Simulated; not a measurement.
# Sr2FeF6Li, PBE +U: a self-consistent calculation at fixed positions

Program: an electronic-structure code (development build), plane waves with its own PAW datasets. The cell is a known structure type with other elements put in, at an estimated volume. It was generated, and needn't be a real material.

## Input

Lengths are in Å, energies in eV and positions fractional. Keys for the starting density, mixing and convergence are left out.

```yaml
crystal:
  lattice:
    - [0.0, 3.95048655, 3.95048655]
    - [3.95048655, 0.0, 3.95048655]
    - [3.95048655, 3.95048655, 0.0]
  atoms:
    - { symbol: Sr, position: [0.25, 0.25, 0.25] }
    - { symbol: Sr, position: [0.75, 0.75, 0.75] }
    - { symbol: Fe, position: [0.0, 0.0, 0.0], spin: 4.0 }
    - { symbol: F, position: [0.7658, 0.2342, 0.2342] }
    - { symbol: F, position: [0.2342, 0.7658, 0.2342] }
    - { symbol: F, position: [0.2342, 0.7658, 0.7658] }
    - { symbol: F, position: [0.7658, 0.2342, 0.7658] }
    - { symbol: F, position: [0.2342, 0.2342, 0.7658] }
    - { symbol: F, position: [0.7658, 0.7658, 0.2342] }
    - { symbol: Li, position: [0.5, 0.5, 0.5] }
  symmetry: { detect: false, time_reversal: true }
kpoints:
  mp_grid: { grid: [4, 4, 4], shift: [0.0, 0.0, 0.0] }
magnetization:
  spin_polarized: true
scf:
  occupations: { method: methfessel_paxton, width: 0.2948 }
  lower_state_search: "off"
hamiltonian:
  pseudopotentials: { kind: paw }
  xc: pbe
  hubbard:
    projectors: all-electron-ortho-atomic
    sites: [{ species: Fe, l: d, u_eff: 4.5 }]
basis:
  ecutwfc: 420
```

## Result

- Free energy: -16630.9277 eV per cell, -1663.0928 eV per atom (its zero depends on the PAW datasets)
- Energy extrapolated to zero smearing: -16630.9285 eV per cell
- Valence electrons: 81
- k-points at the start of the run: 36
- Spin: collinear
- Total spin moment of the cell: about 3.8 μB

Electrons near each atom are the smooth valence density's integral over a sphere (radii in Å: Sr 1.40, Fe 1.40, F 0.96, Li 1.40). The spheres may overlap, only waves up to 11 Å⁻¹ are summed, and the values aren't ionic charges. The spin moments are the program's own, from other spheres that don't overlap.

| Atom | Electrons | Spin moment, μB |
|---|---|---|
| Sr 1 | 8.03 | -0.03 |
| Sr 2 | 8.03 | -0.03 |
| Fe 3 | 17.41 | 3.19 |
| F 4 | 6.78 | 0.04 |
| F 5 | 6.78 | 0.04 |
| F 6 | 6.78 | 0.04 |
| F 7 | 6.78 | 0.04 |
| F 8 | 6.78 | 0.04 |
| F 9 | 6.78 | 0.04 |
| Li 10 | 3.15 | 0.01 |

Eigenvalues of the Hubbard occupation matrices (spin up; spin down):

- Fe 3 3d: 0.99 0.99 0.99 1.00 1.00; 0.04 0.09 0.12 0.14 0.99

Long-wave Fourier components of the smooth valence density, as its integral over the cell times exp(-iG·r), in electrons:

| h k l | d, Å | Re | Im |
|---|---|---|---|
| 0 0 1 | 4.562 | 15.0 | 0.00 |
| 0 1 0 | 4.562 | 15.0 | 0.00 |
| 1 0 0 | 4.562 | 15.0 | 0.00 |
| 1 1 1 | 4.562 | 15.0 | 0.00 |
| 0 1 1 | 3.950 | 15.3 | 0.00 |
| 1 0 1 | 3.950 | 15.4 | 0.00 |
| 1 1 0 | 3.950 | 15.4 | 0.00 |
| 0 1 -1 | 2.793 | 11.0 | 0.00 |
| 1 0 -1 | 2.793 | 11.0 | 0.00 |
| 1 1 2 | 2.793 | 11.0 | 0.00 |
| 1 2 1 | 2.793 | 11.0 | 0.00 |
| 1 -1 0 | 2.793 | 11.0 | 0.00 |
| 2 1 1 | 2.793 | 11.2 | 0.00 |
| 0 1 2 | 2.382 | 7.28 | 0.00 |

This state isn't known to be the ground state.
